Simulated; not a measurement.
# Se, PBE: a self-consistent calculation at fixed positions

Program: an electronic-structure code (development build), plane waves with its own PAW datasets. The system is an isolated atom, molecule or cluster in a periodic box.

## Input

Lengths are in Å, energies in eV and positions fractional. Keys for the starting density, mixing and convergence are left out.

```yaml
crystal:
  lattice:
    - [5.354516, 0.0, 0.0]
    - [0.0, 8.043013, 0.0]
    - [0.0, 0.0, 7.115616]
  atoms:
    - { symbol: Se, position: [0.199562, 0.709901, 0.268863] }
kpoints:
  mp_grid: { grid: [1, 1, 1], shift: [0.0, 0.0, 0.0] }
magnetization:
  spin_polarized: false
scf:
  occupations: { method: fermi_dirac }
  lower_state_search: "off"
hamiltonian:
  pseudopotentials: { kind: paw }
  xc: pbe
basis:
  ecutwfc: 420
```

## Result

- Free energy: -5465.8446 eV per cell, -5465.8446 eV per atom (its zero depends on the PAW datasets)
- Energy extrapolated to zero smearing: -5465.6550 eV per cell
- Valence electrons: 16
- k-points at the start of the run: 1
- Spin: not polarised

Electrons near each atom are the smooth valence density's integral over a sphere (radii in Å: Se 1.40). The spheres may overlap, only waves up to 11 Å⁻¹ are summed, and the values aren't ionic charges.

| Atom | Electrons |
|---|---|
| Se 1 | 14.46 |

Long-wave Fourier components of the smooth valence density, as its integral over the cell times exp(-iG·r), in electrons:

| h k l | d, Å | Re | Im |
|---|---|---|---|
| 0 1 0 | 8.043 | -3.73 | 14.5 |
| 0 0 1 | 7.116 | -1.74 | -14.6 |
| 1 0 0 | 5.354 | 4.33 | -13.2 |
| 0 1 1 | 5.329 | 13.7 | 1.84 |
| 0 1 -1 | 5.329 | -12.9 | -5.00 |
| 1 1 0 | 4.457 | 11.1 | 7.07 |
| 1 -1 0 | 4.457 | -13.1 | -0.85 |
| 1 0 1 | 4.279 | -12.7 | -2.55 |
| 1 0 -1 | 4.279 | 11.7 | 5.45 |
| 0 2 0 | 4.021 | -11.0 | -6.05 |
| 1 1 1 | 3.777 | 5.33 | -11.0 |
| 1 1 -1 | 3.777 | -7.77 | 9.47 |
| 1 -1 1 | 3.777 | 0.66 | 12.2 |
| 1 -1 -1 | 3.777 | 2.24 | -12.0 |

This state isn't known to be the ground state.
